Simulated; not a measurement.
# S2AsC2OH4, r2SCAN: a self-consistent calculation at fixed positions

Program: an electronic-structure code (development build), plane waves with its own PAW datasets. The system is an isolated atom, molecule or cluster in a periodic box.

## Input

Lengths are in Å, energies in eV and positions fractional. Keys for the starting density, mixing and convergence are left out.

```yaml
crystal:
  lattice:
    - [10.353212, 0.0, 0.0]
    - [0.0, 12.43289, 0.0]
    - [0.0, 0.0, 11.755933]
  atoms:
    - { symbol: S, position: [0.458098657, 0.690220369, 0.62384013] }
    - { symbol: S, position: [0.61065539, 0.585432937, 0.659437384] }
    - { symbol: As, position: [0.596345174, 0.49379398, 0.489314549] }
    - { symbol: C, position: [0.481760985, 0.38168278, 0.545277764] }
    - { symbol: C, position: [0.463315627, 0.588737579, 0.428575184], spin: 1.0 }
    - { symbol: O, position: [0.479758114, 0.692158875, 0.477964938] }
    - { symbol: H, position: [0.482112072, 0.379496325, 0.631403631] }
    - { symbol: H, position: [0.51575616, 0.307841125, 0.513619716] }
    - { symbol: H, position: [0.38934461, 0.393046509, 0.514140294] }
    - { symbol: H, position: [0.470596837, 0.592946647, 0.340562616] }
kpoints:
  mp_grid: { grid: [1, 1, 1], shift: [0.0, 0.0, 0.0] }
magnetization:
  spin_polarized: true
scf:
  occupations: { method: fermi_dirac, width: 0.0103 }
hamiltonian:
  pseudopotentials: { kind: paw }
  xc: r2scan
basis:
  ecutwfc: 500
```

## Result

- Free energy: -7807.7829 eV per cell, -780.7783 eV per atom (its zero depends on the PAW datasets)
- Energy extrapolated to zero smearing: -7807.7829 eV per cell
- Valence electrons: 45
- k-points at the start of the run: 1
- Spin: collinear
- Total spin moment of the cell: about 1.0 μB

Electrons near each atom are the smooth valence density's integral over a sphere (radii in Å: S 1.32, As 1.40, C 1.06, O 0.95, H 0.66). The spheres may overlap, only waves up to 11 Å⁻¹ are summed, and the values aren't ionic charges. The spin moments are the program's own, from other spheres that don't overlap.

| Atom | Electrons | Spin moment, μB |
|---|---|---|
| S 1 | 5.60 | 0.01 |
| S 2 | 5.39 | 0.01 |
| As 3 | 14.43 | 0.01 |
| C 4 | 4.68 | 0.01 |
| C 5 | 4.31 | 0.14 |
| O 6 | 5.82 | 0.07 |
| H 7 | 0.97 | 0.00 |
| H 8 | 0.93 | 0.00 |
| H 9 | 0.95 | 0.00 |
| H 10 | 0.94 | 0.00 |

Long-wave Fourier components of the smooth valence density, as the integral over the cell of the density times exp(-iG·r), in electrons:

| h k l | d, Å | Re | Im |
|---|---|---|---|
| 0 1 0 | 12.433 | -32.3 | 11.1 |
| 0 0 1 | 11.756 | -37.7 | 6.56 |
| 1 0 0 | 10.353 | -38.3 | 7.49 |
| 0 1 1 | 8.542 | 24.8 | -11.2 |
| 0 1 -1 | 8.542 | 30.0 | -4.16 |
| 1 1 0 | 7.956 | 27.2 | -18.1 |
| 1 -1 0 | 7.956 | 26.5 | 1.25 |
| 1 0 1 | 7.770 | 30.6 | -11.3 |
| 1 0 -1 | 7.770 | 34.0 | -1.17 |
| 1 1 1 | 6.589 | -20.3 | 15.4 |
| 1 1 -1 | 6.589 | -27.1 | 12.7 |
| 1 -1 1 | 6.589 | -22.1 | 3.82 |
| 1 -1 -1 | 6.589 | -22.2 | -3.40 |
| 0 2 0 | 6.216 | 9.76 | -8.34 |

This state isn't known to be the ground state.
